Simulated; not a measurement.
# Pd2MnF6, r2SCAN: a self-consistent calculation at fixed positions

Program: an electronic-structure code (development build), plane waves with its own PAW datasets. The cell is a known structure type with other elements put in, at an estimated volume. It was generated, and needn't be a real material.

## Input

Lengths are in Å, energies in eV and positions fractional. Keys for the starting density, mixing and convergence are left out.

```yaml
crystal:
  lattice:
    - [0.0, 3.634179, 3.634179]
    - [3.634179, 0.0, 3.634179]
    - [3.634179, 3.634179, 0.0]
  atoms:
    - { symbol: Pd, position: [0.25, 0.25, 0.25] }
    - { symbol: Pd, position: [0.75, 0.75, 0.75] }
    - { symbol: Mn, position: [0.0, 0.0, 0.0] }
    - { symbol: F, position: [0.795, 0.205, 0.205] }
    - { symbol: F, position: [0.205, 0.795, 0.205] }
    - { symbol: F, position: [0.205, 0.795, 0.795] }
    - { symbol: F, position: [0.795, 0.205, 0.795] }
    - { symbol: F, position: [0.205, 0.205, 0.795] }
    - { symbol: F, position: [0.795, 0.795, 0.205] }
kpoints:
  mp_grid: { grid: [4, 4, 4], shift: [0.0, 0.0, 0.0] }
magnetization:
  spin_polarized: false
scf:
  occupations: { method: fermi_dirac }
  lower_state_search: "off"
hamiltonian:
  pseudopotentials: { kind: paw }
  xc: r2scan
basis:
  ecutwfc: 500
```

## Result

- Free energy: -22716.3516 eV per cell, -2524.0391 eV per atom (its zero depends on the PAW datasets)
- Energy extrapolated to zero smearing: -22716.2516 eV per cell
- Valence electrons: 93
- k-points at the start of the run: 8
- Spin: not polarised

Electrons near each atom are the smooth valence density's integral over a sphere (radii in Å: Pd 1.40, Mn 1.40, F 0.96). The spheres may overlap, only waves up to 11 Å⁻¹ are summed, and the values aren't ionic charges.

| Atom | Electrons |
|---|---|
| Pd 1 | 16.96 |
| Pd 2 | 16.96 |
| Mn 3 | 26.32 |
| F 4 | 7.11 |
| F 5 | 7.11 |
| F 6 | 7.11 |
| F 7 | 7.11 |
| F 8 | 7.11 |
| F 9 | 7.11 |

Long-wave Fourier components of the smooth valence density, as its integral over the cell times exp(-iG·r), in electrons:

| h k l | d, Å | Re | Im |
|---|---|---|---|
| 0 0 1 | 4.196 | 22.2 | 0.00 |
| 0 1 0 | 4.196 | 22.2 | 0.00 |
| 1 0 0 | 4.196 | 22.2 | 0.00 |
| 1 1 1 | 4.196 | 22.2 | 0.00 |
| 0 1 1 | 3.634 | -1.65 | 0.00 |
| 1 0 1 | 3.634 | -1.65 | 0.00 |
| 1 1 0 | 3.634 | -1.65 | 0.00 |
| 1 2 1 | 2.570 | 22.9 | 0.00 |
| 2 1 1 | 2.570 | 22.9 | 0.00 |
| 0 1 -1 | 2.570 | 22.9 | 0.00 |
| 1 0 -1 | 2.570 | 22.9 | 0.00 |
| 1 1 2 | 2.570 | 22.9 | 0.00 |
| 1 -1 0 | 2.570 | 22.9 | 0.00 |
| 0 1 2 | 2.192 | 6.44 | 0.00 |

This state isn't known to be the ground state.
